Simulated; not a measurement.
# Zn2GaNiS4, a composed functional: a self-consistent calculation at fixed positions

Program: an electronic-structure code (development build), plane waves with its own PAW datasets. The cell is a known structure type with other elements put in, at an estimated volume. It was generated, and needn't be a real material.

## Input

Lengths are in Å, energies in eV and positions fractional. Keys for the starting density, mixing and convergence are left out.

```yaml
crystal:
  lattice:
    - [0.0, 5.35973, 0.0]
    - [5.35973, 0.0, 0.0]
    - [2.679865, 2.679865, -5.290817]
  atoms:
    - { symbol: Zn, position: [0.75, 0.25, 0.5] }
    - { symbol: Zn, position: [0.25, 0.75, 0.5] }
    - { symbol: Ga, position: [0.0, 0.0, 0.0] }
    - { symbol: Ni, position: [0.5, 0.5, 0.0] }
    - { symbol: S, position: [0.62745, 0.62745, 0.25288] }
    - { symbol: S, position: [0.37255, 0.88033, 0.74712] }
    - { symbol: S, position: [0.11967, 0.11967, 0.25288] }
    - { symbol: S, position: [0.88033, 0.37255, 0.74712] }
kpoints:
  mp_grid: { grid: [4, 4, 4], shift: [0.0, 0.0, 0.0] }
magnetization:
  spin_polarized: false
scf:
  occupations: { method: fermi_dirac, width: 0.1194 }
  lower_state_search: "off"
hamiltonian:
  pseudopotentials: { kind: paw }
  xc:
    exchange: { pbe: { weight: 1.0, kappa: 0.989, mu: 0.1138 } }
    correlation: lyp
basis:
  ecutwfc: 420
```

## Result

- Free energy: -19604.4791 eV per cell, -2450.5599 eV per atom (its zero depends on the PAW datasets)
- Energy extrapolated to zero smearing: -19604.3394 eV per cell
- Valence electrons: 79
- k-points at the start of the run: 13
- Spin: not polarised

Electrons near each atom are the smooth valence density's integral over a sphere (radii in Å: Zn 1.40, Ga 1.40, Ni 1.38, S 1.32). The spheres may overlap, only waves up to 11 Å⁻¹ are summed, and the values aren't ionic charges.

| Atom | Electrons |
|---|---|
| Zn 1 | 11.61 |
| Zn 2 | 11.61 |
| Ga 3 | 12.35 |
| Ni 4 | 17.60 |
| S 5 | 5.45 |
| S 6 | 5.45 |
| S 7 | 5.45 |
| S 8 | 5.45 |

Long-wave Fourier components of the smooth valence density, as its integral over the cell times exp(-iG·r), in electrons:

| h k l | d, Å | Re | Im |
|---|---|---|---|
| 0 0 1 | 5.291 | 6.29 | 0.00 |
| 0 1 0 | 4.781 | -4.74 | 0.00 |
| 0 1 1 | 4.781 | -4.74 | 0.00 |
| 1 0 0 | 4.781 | -4.74 | 0.00 |
| 1 0 1 | 4.781 | -4.74 | 0.00 |
| 1 1 1 | 3.790 | 6.26 | 0.00 |
| 1 -1 0 | 3.790 | 6.26 | 0.00 |
| 1 1 0 | 3.081 | 40.0 | -11.0 |
| 1 1 2 | 3.081 | 40.0 | 11.0 |
| 1 -1 1 | 3.081 | 40.0 | -11.0 |
| 1 -1 -1 | 3.081 | 40.0 | 11.0 |
| 0 1 2 | 2.946 | -4.79 | 0.00 |
| 0 1 -1 | 2.946 | -4.79 | 0.00 |
| 1 0 2 | 2.946 | -4.79 | 0.00 |

This state isn't known to be the ground state.
